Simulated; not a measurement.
# Au4Pb2P4, a composed functional: a self-consistent calculation at fixed positions

Program: an electronic-structure code (development build), plane waves with its own PAW datasets. The cell matches entry 1510454 of the Crystallography Open Database, at 1.032 times its volume per atom.

## Input

Lengths are in Å, energies in eV and positions fractional. Keys for the starting density, mixing and convergence are left out.

```yaml
crystal:
  lattice:
    - [3.270182, 0.0, 0.0]
    - [1.635091, -5.745098, 0.0]
    - [0.0, 0.0, -11.335498]
  atoms:
    - { symbol: Au, position: [0.22403, 0.55194, 0.75] }
    - { symbol: Au, position: [0.77597, 0.44806, 0.25] }
    - { symbol: Au, position: [0.0, 0.0, 0.0] }
    - { symbol: Au, position: [0.0, 0.0, 0.5] }
    - { symbol: Pb, position: [0.47665, 0.0467, 0.75] }
    - { symbol: Pb, position: [0.52335, 0.9533, 0.25] }
    - { symbol: P, position: [0.20138, 0.59724, 0.95605] }
    - { symbol: P, position: [0.79862, 0.40276, 0.45605] }
    - { symbol: P, position: [0.79862, 0.40276, 0.04395] }
    - { symbol: P, position: [0.20138, 0.59724, 0.54395] }
kpoints:
  mp_grid: { grid: [6, 3, 2], shift: [0.5, 0.0, 0.0] }
magnetization:
  spin_polarized: false
scf:
  occupations: { method: fermi_dirac }
  lower_state_search: "off"
hamiltonian:
  pseudopotentials: { kind: paw }
  xc: { exchange: r2scan, correlation: pbe }
basis:
  ecutwfc: 500
```

## Result

- Free energy: -79523.3407 eV per cell, -7952.3341 eV per atom (its zero depends on the PAW datasets)
- Energy extrapolated to zero smearing: -79523.2727 eV per cell
- Valence electrons: 124
- k-points at the start of the run: 18
- Spin: not polarised

Electrons near each atom are the smooth valence density's integral over a sphere (radii in Å: Au 1.40, Pb 1.40, P 1.39). The spheres may overlap, only waves up to 11 Å⁻¹ are summed, and the values aren't ionic charges.

| Atom | Electrons |
|---|---|
| Au 1 | 17.99 |
| Au 2 | 17.99 |
| Au 3 | 17.94 |
| Au 4 | 17.94 |
| Pb 5 | 11.92 |
| Pb 6 | 11.92 |
| P 7 | 5.00 |
| P 8 | 5.00 |
| P 9 | 5.00 |
| P 10 | 5.00 |

Long-wave Fourier components of the smooth valence density, as its integral over the cell times exp(-iG·r), in electrons:

| h k l | d, Å | Re | Im |
|---|---|---|---|
| 0 1 0 | 5.745 | 11.4 | 0.00 |
| 0 0 2 | 5.668 | -10.2 | 0.00 |
| 0 1 1 | 5.125 | -6.01 | 0.00 |
| 0 1 -1 | 5.125 | 6.01 | 0.00 |
| 0 1 2 | 4.035 | 30.0 | 0.00 |
| 0 1 -2 | 4.035 | 30.0 | 0.00 |
| 0 1 3 | 3.157 | 0.15 | 0.00 |
| 0 1 -3 | 3.157 | -0.15 | 0.00 |
| 1 0 0 | 3.145 | 15.3 | 0.00 |
| 1 1 0 | 3.145 | 15.3 | 0.00 |
| 1 0 1 | 3.031 | 27.4 | 0.00 |
| 1 0 -1 | 3.031 | -27.4 | 0.00 |
| 1 1 1 | 3.031 | -27.4 | 0.00 |
| 1 1 -1 | 3.031 | 27.4 | 0.00 |

This state isn't known to be the ground state.
